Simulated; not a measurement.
# Ti3Ag, a composed functional: a self-consistent calculation at fixed positions

Program: an electronic-structure code (development build), plane waves with its own PAW datasets. The cell is a known structure type with other elements put in, at an estimated volume. It was generated, and needn't be a real material.

## Input

Lengths are in Å, energies in eV and positions fractional. Keys for the starting density, mixing and convergence are left out.

```yaml
crystal:
  lattice:
    - [4.222428, 0.0, 0.0]
    - [0.0, 4.222428, 0.0]
    - [0.0, 0.0, 4.222428]
  atoms:
    - { symbol: Ti, position: [0.0, 0.5, 0.5] }
    - { symbol: Ti, position: [0.5, 0.0, 0.5] }
    - { symbol: Ti, position: [0.5, 0.5, 0.0] }
    - { symbol: Ag, position: [0.0, 0.0, 0.0] }
kpoints:
  mp_grid: { grid: [4, 4, 4], shift: [0.0, 0.0, 0.0] }
magnetization:
  spin_polarized: false
scf:
  occupations: { method: fermi_dirac }
  lower_state_search: "off"
hamiltonian:
  pseudopotentials: { kind: paw }
  xc: { exchange: { rpw86: 0.28, rpbe: 0.72 }, correlation: pbe }
basis:
  ecutwfc: 420
```

## Result

- Free energy: -15134.9230 eV per cell, -3783.7307 eV per atom (its zero depends on the PAW datasets)
- Energy extrapolated to zero smearing: -15134.7951 eV per cell
- Valence electrons: 55
- k-points at the start of the run: 10
- Spin: not polarised

Electrons near each atom are the smooth valence density's integral over a sphere (radii in Å: Ti 1.40, Ag 1.40). The spheres may overlap, only waves up to 11 Å⁻¹ are summed, and the values aren't ionic charges.

| Atom | Electrons |
|---|---|
| Ti 1 | 10.73 |
| Ti 2 | 10.73 |
| Ti 3 | 10.73 |
| Ag 4 | 18.21 |

Long-wave Fourier components of the smooth valence density, as its integral over the cell times exp(-iG·r), in electrons:

| h k l | d, Å | Re | Im |
|---|---|---|---|
| 0 0 1 | 4.222 | 6.18 | 0.00 |
| 0 1 0 | 4.222 | 6.18 | 0.00 |
| 1 0 0 | 4.222 | 6.18 | 0.00 |
| 0 1 1 | 2.986 | 5.40 | 0.00 |
| 0 1 -1 | 2.986 | 5.40 | 0.00 |
| 1 0 1 | 2.986 | 5.40 | 0.00 |
| 1 0 -1 | 2.986 | 5.40 | 0.00 |
| 1 1 0 | 2.986 | 5.40 | 0.00 |
| 1 -1 0 | 2.986 | 5.40 | 0.00 |
| 1 1 1 | 2.438 | 28.5 | 0.00 |
| 1 1 -1 | 2.438 | 28.5 | 0.00 |
| 1 -1 1 | 2.438 | 28.5 | 0.00 |
| 1 -1 -1 | 2.438 | 28.5 | 0.00 |
| 0 0 2 | 2.111 | 24.3 | 0.00 |

This state isn't known to be the ground state.
